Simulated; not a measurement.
# F3O4W3P, a composed functional +U: a self-consistent calculation at fixed positions

Program: an electronic-structure code (development build), plane waves with its own PAW datasets. The cell is a known structure type with other elements put in, at an estimated volume. It was generated, and needn't be a real material.

## Input

Lengths are in Å, energies in eV and positions fractional. Keys for the starting density, mixing and convergence are left out.

```yaml
crystal:
  lattice:
    - [5.552847, 3.205934, 1.462668]
    - [-5.552847, 3.205934, 1.462668]
    - [0.0, -9.0e-06, 4.388003]
  atoms:
    - { symbol: F, position: [0.3601, 0.3563, 0.2732] }
    - { symbol: F, position: [0.6437, 0.0038, 0.6295] }
    - { symbol: F, position: [0.9962, 0.6399, 0.6333] }
    - { symbol: O, position: [0.205, 0.203, 0.978] }
    - { symbol: O, position: [0.797, 0.002, 0.181] }
    - { symbol: O, position: [0.998, 0.795, 0.183] }
    - { symbol: W, position: [0.539, 0.664, 0.824], spin: 1.0 }
    - { symbol: W, position: [0.336, 0.875, 0.488], spin: -1.0 }
    - { symbol: W, position: [0.125, 0.461, 0.363], spin: 1.0 }
    - { symbol: O, position: [0.0, 0.0, 0.648] }
    - { symbol: P, position: [0.0, 0.0, 0.0] }
kpoints:
  mp_grid: { grid: [3, 3, 5], shift: [0.0, 0.0, 0.0] }
magnetization:
  spin_polarized: true
scf:
  occupations: { method: gaussian, width: 0.0162 }
hamiltonian:
  pseudopotentials: { kind: paw }
  xc: { exchange: { slater: 0.66, rpw86: 0.34 }, correlation: pbe }
  hubbard:
    sites: [{ species: W, l: d, u_eff: 3.5 }]
    projectors: all-electron-ortho-atomic
basis:
  ecutwfc: 420
```

## Result

- Free energy: -35869.0539 eV per cell, -3260.8231 eV per atom (its zero depends on the PAW datasets)
- Energy extrapolated to zero smearing: -35869.0539 eV per cell
- Valence electrons: 92
- k-points at the start of the run: 23
- Spin: collinear
- Total spin moment of the cell: about 2.0 μB

Electrons near each atom are the smooth valence density's integral over a sphere (radii in Å: F 0.96, O 0.95, W 1.40, P 1.39). The spheres may overlap, only waves up to 11 Å⁻¹ are summed, and the values aren't ionic charges. The spin moments are the program's own, from other spheres that don't overlap.

| Atom | Electrons | Spin moment, μB |
|---|---|---|
| F 1 | 6.76 | 0.03 |
| F 2 | 6.76 | 0.02 |
| F 3 | 6.76 | -0.01 |
| O 4 | 6.01 | 0.02 |
| O 5 | 6.01 | 0.01 |
| O 6 | 6.01 | -0.01 |
| W 7 | 12.22 | 0.94 |
| W 8 | 12.20 | -1.07 |
| W 9 | 12.23 | 0.92 |
| O 10 | 5.82 | -0.01 |
| P 11 | 12.31 | 0.00 |

Long-wave Fourier components of the smooth valence density, as its integral over the cell times exp(-iG·r), in electrons:

| h k l | d, Å | Re | Im |
|---|---|---|---|
| 1 -1 0 | 5.553 | 7.46 | 14.7 |
| 0 1 0 | 5.553 | 7.43 | 14.6 |
| 1 0 0 | 5.553 | 7.46 | -14.6 |
| 0 0 1 | 3.992 | -11.2 | -1.11 |
| 0 1 1 | 3.992 | -11.2 | -1.06 |
| 1 0 1 | 3.992 | -11.2 | -1.11 |
| 1 -1 1 | 3.241 | 21.4 | -0.32 |
| 1 -1 -1 | 3.241 | 21.3 | 0.32 |
| 1 1 1 | 3.241 | 21.4 | -0.33 |
| 1 -2 0 | 3.206 | -4.91 | 9.64 |
| 2 -1 0 | 3.206 | -4.93 | -9.65 |
| 1 1 0 | 3.206 | -4.91 | 9.64 |
| 0 1 -1 | 2.799 | 8.05 | -10.1 |
| 1 0 -1 | 2.799 | 7.13 | 10.7 |

This state isn't known to be the ground state.
